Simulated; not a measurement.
# Cu2Bi2Ba2, PBE with spin-orbit coupling: a self-consistent calculation at fixed positions

Program: an electronic-structure code (development build), plane waves with its own PAW datasets. The cell is strained, with displaced atoms. It was generated, and needn't be a real material.

## Input

Lengths are in Å, energies in eV and positions fractional. Keys for the starting density, mixing and convergence are left out.

```yaml
crystal:
  lattice:
    - [4.761835, 0.115948, -0.031516]
    - [-2.280504, 3.979742, 0.099284]
    - [-0.062939, 0.19261, 9.871489]
  atoms:
    - { symbol: Cu, position: [0.303966, 0.642344, 0.771664] }
    - { symbol: Cu, position: [0.688879, 0.29762, 0.241793] }
    - { symbol: Bi, position: [0.365888, 0.683127, 0.21761] }
    - { symbol: Bi, position: [0.63697, 0.303772, 0.759083] }
    - { symbol: Ba, position: [0.974228, 0.96801, 0.999437] }
    - { symbol: Ba, position: [0.961913, 0.977622, 0.456671] }
kpoints:
  mp_grid: { grid: [4, 5, 2], shift: [0.0, 0.0, 0.0] }
magnetization:
  noncollinear: true
  spin_orbit: true
scf:
  occupations: { method: cold, width: 0.1955 }
hamiltonian:
  pseudopotentials: { kind: paw_fr }
  xc: pbe
basis:
  ecutwfc: 420
```

## Result

- Free energy: -50039.1113 eV per cell, -8339.8519 eV per atom (its zero depends on the PAW datasets)
- Energy extrapolated to zero smearing: -50039.1148 eV per cell
- Valence electrons: 88
- k-points at the start of the run: 22
- Spin: spinor wavefunctions, with every site's spin moment under 0.01 μB

Electrons near each atom are the smooth valence density's integral over a sphere (radii in Å: Cu 1.40, Bi 1.40, Ba 1.40). The spheres may overlap, only waves up to 11 Å⁻¹ are summed, and the values aren't ionic charges.

| Atom | Electrons |
|---|---|
| Cu 1 | 18.35 |
| Cu 2 | 18.45 |
| Bi 3 | 13.08 |
| Bi 4 | 13.00 |
| Ba 5 | 7.37 |
| Ba 6 | 7.35 |

Long-wave Fourier components of the smooth valence density, as the integral over the cell of the density times exp(-iG·r), in electrons:

| h k l | d, Å | Re | Im |
|---|---|---|---|
| 0 0 1 | 9.865 | 7.47 | -2.17 |
| 0 0 2 | 4.932 | -44.0 | 2.92 |
| 1 0 0 | 4.189 | -15.0 | 2.04 |
| 0 1 0 | 4.032 | -12.3 | -1.38 |
| 1 -1 0 | 4.011 | -20.2 | 4.35 |
| 1 0 1 | 3.868 | 12.8 | -3.28 |
| 1 0 -1 | 3.844 | -17.7 | -2.16 |
| 0 1 1 | 3.786 | -11.6 | -3.24 |
| 1 -1 -1 | 3.759 | 3.33 | 0.23 |
| 0 1 -1 | 3.680 | 6.95 | 8.21 |
| 1 -1 1 | 3.674 | -8.75 | 3.84 |
| 0 0 3 | 3.288 | -13.5 | -3.19 |
| 1 0 2 | 3.206 | 29.6 | 3.39 |
| 0 1 2 | 3.186 | 25.3 | 5.95 |

This state isn't known to be the ground state.
